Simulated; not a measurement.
# KAg2PS4, PBE: a self-consistent calculation at fixed positions

Program: an electronic-structure code (development build), plane waves with its own PAW datasets. The cell is strained, with displaced atoms. It was generated, and needn't be a real material.

## Input

Lengths are in Å, energies in eV and positions fractional. Keys for the starting density, mixing and convergence are left out.

```yaml
crystal:
  lattice:
    - [-3.193126, 3.362136, 4.101012]
    - [3.175249, -3.263742, 4.006406]
    - [3.141097, 3.211714, -4.020952]
  atoms:
    - { symbol: K, position: [0.554787, 0.517482, 0.011349] }
    - { symbol: Ag, position: [0.759591, 0.240441, 0.505514] }
    - { symbol: Ag, position: [0.216618, 0.709338, 0.47146] }
    - { symbol: P, position: [0.969404, 0.02105, 0.999609] }
    - { symbol: S, position: [0.33749, 0.38067, 0.390321] }
    - { symbol: S, position: [0.692847, 0.000847, 0.993358] }
    - { symbol: S, position: [0.970498, 0.936102, 0.617224] }
    - { symbol: S, position: [0.02184, 0.698814, 0.973584] }
kpoints:
  mp_grid: { grid: [4, 4, 4], shift: [0.5, 0.5, 0.0] }
magnetization:
  spin_polarized: false
scf:
  occupations: { method: fermi_dirac }
  lower_state_search: "off"
hamiltonian:
  pseudopotentials: { kind: paw }
  xc: pbe
basis:
  ecutwfc: 420
```

## Result

- Free energy: -21082.9922 eV per cell, -2635.3740 eV per atom (its zero depends on the PAW datasets)
- Energy extrapolated to zero smearing: -21082.9921 eV per cell
- Valence electrons: 76
- k-points at the start of the run: 32
- Spin: not polarised

Electrons near each atom are the smooth valence density's integral over a sphere (radii in Å: K 1.40, Ag 1.40, P 1.39, S 1.32). The spheres may overlap, only waves up to 11 Å⁻¹ are summed, and the values aren't ionic charges.

| Atom | Electrons |
|---|---|
| K 1 | 7.89 |
| Ag 2 | 18.02 |
| Ag 3 | 18.35 |
| P 4 | 6.18 |
| S 5 | 5.56 |
| S 6 | 6.01 |
| S 7 | 5.53 |
| S 8 | 5.64 |

Long-wave Fourier components of the smooth valence density, as the integral over the cell of the density times exp(-iG·r), in electrons:

| h k l | d, Å | Re | Im |
|---|---|---|---|
| 1 0 0 | 5.166 | 6.14 | 3.93 |
| 0 1 -1 | 5.045 | 2.42 | 0.28 |
| 1 0 -1 | 4.992 | 0.06 | 3.27 |
| 0 1 0 | 4.972 | -2.93 | 2.78 |
| 1 -1 0 | 4.591 | -16.9 | 2.39 |
| 0 0 1 | 4.518 | -19.3 | -1.71 |
| 1 1 -1 | 4.053 | -24.7 | -6.47 |
| 1 -1 1 | 3.286 | 28.1 | -1.46 |
| 1 -1 -1 | 3.158 | 25.1 | -4.26 |
| 2 0 -1 | 3.069 | 29.5 | -8.28 |
| 1 1 0 | 3.037 | 30.7 | 13.1 |
| 0 2 -1 | 3.009 | 29.4 | -1.02 |
| 1 1 -2 | 2.997 | 32.4 | 9.36 |
| 2 -1 0 | 2.780 | -8.24 | -2.32 |

This state isn't known to be the ground state.
